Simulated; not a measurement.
# Co2F4, PBE: a self-consistent calculation at fixed positions

Program: an electronic-structure code (development build), plane waves with its own PAW datasets. The cell is a known structure type with other elements put in, at an estimated volume. It was generated, and needn't be a real material.

## Input

Lengths are in Å, energies in eV and positions fractional. Keys for the starting density, mixing and convergence are left out.

```yaml
crystal:
  lattice:
    - [4.86958901, 0.0, 0.0]
    - [0.0, 4.86958901, 0.0]
    - [0.0, 0.0, 3.2010325]
  atoms:
    - { symbol: Co, position: [0.0, 0.0, 0.0], spin: 3.0 }
    - { symbol: Co, position: [0.5, 0.5, 0.5], spin: -3.0 }
    - { symbol: F, position: [0.304, 0.304, 0.0] }
    - { symbol: F, position: [0.696, 0.696, 0.0] }
    - { symbol: F, position: [0.804, 0.196, 0.5] }
    - { symbol: F, position: [0.196, 0.804, 0.5] }
kpoints:
  mp_grid: { grid: [4, 4, 6], shift: [0.5, 0.5, 0.0] }
magnetization:
  spin_polarized: true
scf:
  occupations: { method: fermi_dirac }
hamiltonian:
  pseudopotentials: { kind: paw }
  xc: pbe
basis:
  ecutwfc: 420
```

## Result

- Free energy: -13484.9411 eV per cell, -2247.4902 eV per atom (its zero depends on the PAW datasets)
- Energy extrapolated to zero smearing: -13484.9144 eV per cell
- Valence electrons: 62
- k-points at the start of the run: 24
- Spin: collinear
- Total spin moment of the cell: about 0.0 μB

Electrons near each atom are the smooth valence density's integral over a sphere (radii in Å: Co 1.39, F 0.96). The spheres may overlap, only waves up to 11 Å⁻¹ are summed, and the values aren't ionic charges. The spin moments are the program's own, from other spheres that don't overlap.

| Atom | Electrons | Spin moment, μB |
|---|---|---|
| Co 1 | 16.18 | 2.55 |
| Co 2 | 16.18 | -2.55 |
| F 3 | 6.71 | -0.03 |
| F 4 | 6.71 | -0.03 |
| F 5 | 6.71 | 0.03 |
| F 6 | 6.71 | 0.03 |

Long-wave Fourier components of the smooth valence density, as its integral over the cell times exp(-iG·r), in electrons:

| h k l | d, Å | Re | Im |
|---|---|---|---|
| 1 1 0 | 3.443 | 28.9 | 0.00 |
| 1 -1 0 | 3.443 | 28.9 | 0.00 |
| 0 1 1 | 2.675 | 16.6 | 0.00 |
| 0 1 -1 | 2.675 | 16.6 | 0.00 |
| 1 0 1 | 2.675 | 16.6 | 0.00 |
| 1 0 -1 | 2.675 | 16.6 | 0.00 |
| 0 2 0 | 2.435 | 7.37 | 0.00 |
| 2 0 0 | 2.435 | 7.37 | 0.00 |
| 1 1 1 | 2.345 | -16.5 | 0.00 |
| 1 1 -1 | 2.345 | -16.5 | 0.00 |
| 1 -1 1 | 2.345 | 16.5 | 0.00 |
| 1 -1 -1 | 2.345 | 16.5 | 0.00 |
| 1 2 0 | 2.178 | 10.3 | 0.00 |
| 1 -2 0 | 2.178 | -10.3 | 0.00 |

This state isn't known to be the ground state.
